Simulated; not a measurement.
# Br4Au4, r2SCAN: a self-consistent calculation at fixed positions

Program: an electronic-structure code (development build), plane waves with its own PAW datasets. The cell is a crystal's, with a point defect. It was generated, and needn't be a real material.

## Input

Lengths are in Å, energies in eV and positions fractional. Keys for the starting density, mixing and convergence are left out.

```yaml
crystal:
  lattice:
    - [4.215657, -0.012108, 0.003487]
    - [-0.012108, 3.997214, -0.108958]
    - [0.009858, -0.308056, 12.100965]
  atoms:
    - { symbol: Br, position: [0.263061, 0.264517, 0.160246] }
    - { symbol: Br, position: [0.277571, 0.226954, 0.662661] }
    - { symbol: Au, position: [0.741995, 0.71812, 0.347352] }
    - { symbol: Br, position: [0.737043, 0.755067, 0.839862] }
    - { symbol: Au, position: [0.001426, 0.004799, 0.000626] }
    - { symbol: Au, position: [0.467764, 0.980594, 0.497563] }
    - { symbol: Au, position: [0.507782, 0.486008, 0.996307] }
    - { symbol: Br, position: [0.986822, 0.509055, 0.502045] }
kpoints:
  mp_grid: { grid: [4, 5, 2], shift: [0.5, 0.0, 0.0] }
magnetization:
  spin_polarized: false
scf:
  occupations: { method: fermi_dirac }
  lower_state_search: "off"
hamiltonian:
  pseudopotentials: { kind: paw }
  xc: r2scan
basis:
  ecutwfc: 500
```

## Result

- Free energy: -63823.1272 eV per cell, -7977.8909 eV per atom (its zero depends on the PAW datasets)
- Energy extrapolated to zero smearing: -63823.1181 eV per cell
- Valence electrons: 104
- k-points at the start of the run: 20
- Spin: not polarised

Electrons near each atom are the smooth valence density's integral over a sphere (radii in Å: Br 1.40, Au 1.40). The spheres may overlap, only waves up to 11 Å⁻¹ are summed, and the values aren't ionic charges.

| Atom | Electrons |
|---|---|
| Br 1 | 6.21 |
| Br 2 | 6.24 |
| Au 3 | 17.98 |
| Br 4 | 6.20 |
| Au 5 | 17.95 |
| Au 6 | 18.10 |
| Au 7 | 17.92 |
| Br 8 | 6.24 |

Long-wave Fourier components of the smooth valence density, as its integral over the cell times exp(-iG·r), in electrons:

| h k l | d, Å | Re | Im |
|---|---|---|---|
| 0 0 1 | 12.088 | 4.78 | -9.19 |
| 0 0 2 | 6.044 | 42.6 | 11.7 |
| 1 0 0 | 4.216 | -12.2 | 8.25 |
| 0 0 3 | 4.029 | 19.9 | -3.26 |
| 0 1 0 | 3.993 | 7.64 | 10.1 |
| 1 0 1 | 3.982 | 18.4 | -3.10 |
| 1 0 -1 | 3.979 | 2.23 | -2.80 |
| 0 1 -1 | 3.853 | -16.6 | -11.9 |
| 0 1 1 | 3.733 | -0.80 | -6.73 |
| 1 0 2 | 3.460 | -30.2 | -5.82 |
| 1 0 -2 | 3.455 | 13.0 | -3.29 |
| 0 1 -2 | 3.415 | 31.5 | 0.29 |
| 0 1 2 | 3.254 | -10.1 | -4.99 |
| 0 0 4 | 3.022 | 23.6 | -3.58 |

This state isn't known to be the ground state.
